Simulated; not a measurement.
# Li2S2Rb2, a composed functional: a self-consistent calculation at fixed positions

Program: an electronic-structure code (development build), plane waves with its own PAW datasets. The cell is strained, with displaced atoms. It was generated, and needn't be a real material.

## Input

Lengths are in Å, energies in eV and positions fractional. Keys for the starting density, mixing and convergence are left out.

```yaml
crystal:
  lattice:
    - [4.569807, -0.032902, -0.032958]
    - [-0.032902, 4.543043, -0.00829]
    - [-0.054049, -0.013595, 7.364984]
  atoms:
    - { symbol: Li, position: [0.003867, 0.934986, 0.040642] }
    - { symbol: Li, position: [0.39471, 0.433786, 0.949731] }
    - { symbol: S, position: [0.085431, 0.510143, 0.169345] }
    - { symbol: S, position: [0.566723, 0.020339, 0.842195] }
    - { symbol: Rb, position: [0.994156, 0.490675, 0.665756] }
    - { symbol: Rb, position: [0.535591, 0.006756, 0.355151] }
kpoints:
  mp_grid: { grid: [4, 4, 3], shift: [0.5, 0.5, 0.5] }
magnetization:
  spin_polarized: false
scf:
  occupations: { method: fermi_dirac }
  lower_state_search: "off"
hamiltonian:
  pseudopotentials: { kind: paw }
  xc: { exchange: r2scan, correlation: pbe }
basis:
  ecutwfc: 500
```

## Result

- Free energy: -8784.9440 eV per cell, -1464.1573 eV per atom (its zero depends on the PAW datasets)
- Energy extrapolated to zero smearing: -8784.9440 eV per cell
- Valence electrons: 36
- k-points at the start of the run: 24
- Spin: not polarised

Electrons near each atom are the smooth valence density's integral over a sphere (radii in Å: Li 1.40, S 1.32, Rb 1.40). The spheres may overlap, only waves up to 11 Å⁻¹ are summed, and the values aren't ionic charges.

| Atom | Electrons |
|---|---|
| Li 1 | 2.86 |
| Li 2 | 3.08 |
| S 3 | 5.39 |
| S 4 | 5.35 |
| Rb 5 | 7.49 |
| Rb 6 | 7.48 |

Long-wave Fourier components of the smooth valence density, as the integral over the cell of the density times exp(-iG·r), in electrons:

| h k l | d, Å | Re | Im |
|---|---|---|---|
| 0 0 1 | 7.364 | 2.32 | 0.47 |
| 1 0 0 | 4.569 | 0.33 | -0.32 |
| 0 1 0 | 4.543 | -0.03 | -0.92 |
| 1 0 -1 | 3.908 | 2.63 | -4.11 |
| 0 1 -1 | 3.873 | -1.59 | 3.44 |
| 0 1 1 | 3.860 | 0.87 | -3.14 |
| 1 0 1 | 3.857 | -1.29 | -0.32 |
| 0 0 2 | 3.682 | -3.98 | 0.93 |
| 1 -1 0 | 3.245 | -11.3 | 2.88 |
| 1 1 0 | 3.198 | -11.3 | 6.50 |
| 1 -1 -1 | 2.978 | 4.80 | 0.43 |
| 1 -1 1 | 2.961 | 6.02 | -0.16 |
| 1 1 -1 | 2.948 | 3.74 | 3.74 |
| 1 1 1 | 2.920 | 5.73 | 2.60 |

This state isn't known to be the ground state.
